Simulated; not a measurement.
# NbNaO3, PBEsol with spin-orbit coupling: a self-consistent calculation at fixed positions

Program: an electronic-structure code (development build), plane waves with its own PAW datasets. The cell is strained, with displaced atoms. It was generated, and needn't be a real material.

## Input

Lengths are in Å, energies in eV and positions fractional. Keys for the starting density, mixing and convergence are left out.

```yaml
crystal:
  lattice:
    - [3.89136, 0.046849, -0.002474]
    - [0.046849, 3.973341, -0.009868]
    - [-0.002474, -0.009868, 3.874725]
  atoms:
    - { symbol: Nb, position: [0.49718, 0.492868, 0.503781], spin: 1, spin_axis: [-0.00064, -0.00255, 1.0] }
    - { symbol: Na, position: [0.001836, 0.996294, 0.00124] }
    - { symbol: O, position: [0.482916, 0.489353, 0.999171] }
    - { symbol: O, position: [0.007405, 0.498387, 0.509101] }
    - { symbol: O, position: [0.499351, 0.006952, 0.494759] }
kpoints:
  mp_grid: { grid: [5, 5, 5], shift: [0.5, 0.0, 0.5] }
magnetization:
  noncollinear: true
  spin_orbit: true
scf:
  occupations: { method: fermi_dirac }
hamiltonian:
  pseudopotentials: { kind: paw_fr }
  xc: pbesol
basis:
  ecutwfc: 420
```

## Result

- Free energy: -7659.7470 eV per cell, -1531.9494 eV per atom (its zero depends on the PAW datasets)
- Energy extrapolated to zero smearing: -7659.7470 eV per cell
- Valence electrons: 40
- k-points at the start of the run: 125
- Spin: spinor wavefunctions, with every site's spin moment under 0.01 μB

Electrons near each atom are the smooth valence density's integral over a sphere (radii in Å: Nb 1.40, Na 1.40, O 0.95). The spheres may overlap, only waves up to 11 Å⁻¹ are summed, and the values aren't ionic charges.

| Atom | Electrons |
|---|---|
| Nb 1 | 12.32 |
| Na 2 | 8.23 |
| O 3 | 5.79 |
| O 4 | 5.78 |
| O 5 | 5.74 |

Long-wave Fourier components of the smooth valence density, as the integral over the cell of the density times exp(-iG·r), in electrons:

| h k l | d, Å | Re | Im |
|---|---|---|---|
| 0 1 0 | 3.973 | -6.28 | -0.84 |
| 1 0 0 | 3.890 | -6.15 | -1.05 |
| 0 0 1 | 3.875 | -6.14 | 0.29 |
| 1 1 0 | 2.813 | 8.22 | 1.56 |
| 0 1 -1 | 2.781 | 8.21 | 0.99 |
| 0 1 1 | 2.767 | 8.19 | -0.23 |
| 1 0 -1 | 2.747 | 8.14 | -0.37 |
| 1 -1 0 | 2.747 | 8.15 | -0.18 |
| 1 0 1 | 2.744 | 8.17 | -0.04 |
| 1 1 -1 | 2.281 | 11.8 | 0.10 |
| 1 1 1 | 2.272 | 11.7 | 0.10 |
| 1 -1 1 | 2.244 | 11.7 | 0.04 |
| 1 -1 -1 | 2.238 | 11.7 | 0.03 |
| 0 2 0 | 1.986 | 18.0 | 0.76 |

This state isn't known to be the ground state.
